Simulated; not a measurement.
# YRu2Ge2, PBE: a self-consistent calculation at fixed positions

Program: an electronic-structure code (development build), plane waves with its own PAW datasets. The cell is strained, with displaced atoms. It was generated, and needn't be a real material.

## Input

Lengths are in Å, energies in eV and positions fractional. Keys for the starting density, mixing and convergence are left out.

```yaml
crystal:
  lattice:
    - [-0.037312, 4.063518, -0.123727]
    - [4.271725, -0.037312, 0.009206]
    - [2.106489, 2.157139, -5.049372]
  atoms:
    - { symbol: "Y", position: [0.021174, 0.99958, 0.991905] }
    - { symbol: Ru, position: [0.71139, 0.235597, 0.526113] }
    - { symbol: Ru, position: [0.251695, 0.758132, 0.499161] }
    - { symbol: Ge, position: [0.347705, 0.390331, 0.235379] }
    - { symbol: Ge, position: [0.584563, 0.603502, 0.78251] }
kpoints:
  mp_grid: { grid: [5, 5, 4], shift: [0.0, 0.5, 0.0] }
magnetization:
  spin_polarized: false
scf:
  occupations: { method: fermi_dirac }
  lower_state_search: "off"
hamiltonian:
  pseudopotentials: { kind: paw }
  xc: pbe
basis:
  ecutwfc: 420
```

## Result

- Free energy: -24198.5089 eV per cell, -4839.7018 eV per atom (its zero depends on the PAW datasets)
- Energy extrapolated to zero smearing: -24198.4511 eV per cell
- Valence electrons: 71
- k-points at the start of the run: 51
- Spin: not polarised

Electrons near each atom are the smooth valence density's integral over a sphere (radii in Å: Y 1.40, Ru 1.40, Ge 1.40). The spheres may overlap, only waves up to 11 Å⁻¹ are summed, and the values aren't ionic charges.

| Atom | Electrons |
|---|---|
| Y 1 | 8.88 |
| Ru 2 | 15.32 |
| Ru 3 | 15.30 |
| Ge 4 | 13.51 |
| Ge 5 | 13.58 |

Long-wave Fourier components of the smooth valence density, as its integral over the cell times exp(-iG·r), in electrons:

| h k l | d, Å | Re | Im |
|---|---|---|---|
| 0 0 1 | 4.985 | -14.7 | 2.32 |
| 0 1 0 | 3.931 | -8.81 | -0.28 |
| 0 1 1 | 3.921 | -8.94 | 0.94 |
| 1 0 1 | 3.839 | -9.18 | -3.19 |
| 1 0 0 | 3.683 | -11.9 | -4.55 |
| 1 -1 0 | 2.968 | 4.90 | 1.14 |
| 1 1 1 | 2.916 | 5.09 | 1.88 |
| 1 0 2 | 2.649 | 14.2 | 0.74 |
| 0 1 -1 | 2.627 | 10.7 | 0.20 |
| 0 1 2 | 2.619 | 12.8 | -0.26 |
| 1 -1 1 | 2.603 | 24.9 | 0.43 |
| 1 1 2 | 2.562 | 23.0 | -0.23 |
| 1 -1 -1 | 2.501 | 20.8 | 2.31 |
| 1 0 -1 | 2.500 | 16.6 | 2.47 |

This state isn't known to be the ground state.
